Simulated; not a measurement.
# YbSn5Co, r2SCAN: a self-consistent calculation at fixed positions

Program: an electronic-structure code (development build), plane waves with its own PAW datasets. The cell is a known structure type with other elements put in, then strained and with its atoms displaced. It was generated, and needn't be a real material.

## Input

Lengths are in Å, energies in eV and positions fractional. Keys for the starting density, mixing and convergence are left out.

```yaml
crystal:
  lattice:
    - [4.660668, 0.000139, 0.001333]
    - [0.000139, 4.659779, -9.2e-05]
    - [0.002173, -0.00015, 7.590565]
  atoms:
    - { symbol: Yb, position: [0.039409, 0.997779, 0.067215] }
    - { symbol: Sn, position: [0.526864, 0.571476, 0.020427] }
    - { symbol: Sn, position: [0.460006, 0.052458, 0.282034] }
    - { symbol: Sn, position: [0.99428, 0.518305, 0.296186] }
    - { symbol: Sn, position: [0.524398, 0.983646, 0.701404] }
    - { symbol: Sn, position: [0.975097, 0.441057, 0.68838] }
    - { symbol: Co, position: [0.986549, 0.000457, 0.47495] }
kpoints:
  mp_grid: { grid: [4, 4, 3], shift: [0.5, 0.5, 0.5] }
magnetization:
  spin_polarized: false
scf:
  occupations: { method: fermi_dirac }
  lower_state_search: standard
hamiltonian:
  pseudopotentials: { kind: paw }
  xc: r2scan
basis:
  ecutwfc: 500
```

## Result

- Free energy: -49129.7052 eV per cell, -7018.5293 eV per atom (its zero depends on the PAW datasets)
- Energy extrapolated to zero smearing: -49129.6291 eV per cell
- Valence electrons: 111
- k-points at the start of the run: 24
- Spin: not polarised

Electrons near each atom are the smooth valence density's integral over a sphere (radii in Å: Yb 1.40, Sn 1.40, Co 1.39). The spheres may overlap, only waves up to 11 Å⁻¹ are summed, and the values aren't ionic charges.

| Atom | Electrons |
|---|---|
| Yb 1 | 22.29 |
| Sn 2 | 12.30 |
| Sn 3 | 12.44 |
| Sn 4 | 12.40 |
| Sn 5 | 12.18 |
| Sn 6 | 12.22 |
| Co 7 | 16.62 |

Long-wave Fourier components of the smooth valence density, as its integral over the cell times exp(-iG·r), in electrons:

| h k l | d, Å | Re | Im |
|---|---|---|---|
| 0 0 1 | 7.591 | 2.18 | -14.0 |
| 1 0 0 | 4.661 | 23.9 | -0.83 |
| 0 1 0 | 4.660 | 25.3 | -0.09 |
| 1 0 1 | 3.973 | -15.3 | -13.4 |
| 0 1 -1 | 3.971 | -5.34 | 13.8 |
| 0 1 1 | 3.971 | -3.39 | -1.87 |
| 1 0 -1 | 3.971 | -2.34 | 4.48 |
| 0 0 2 | 3.795 | 3.02 | -15.3 |
| 1 1 0 | 3.295 | 3.23 | -10.6 |
| 1 -1 0 | 3.295 | 5.16 | -3.00 |
| 1 1 1 | 3.023 | 20.4 | -16.1 |
| 1 -1 1 | 3.023 | 8.36 | -12.9 |
| 1 1 -1 | 3.022 | 15.2 | -0.13 |
| 1 -1 -1 | 3.022 | 29.4 | 7.23 |

This state isn't known to be the ground state.
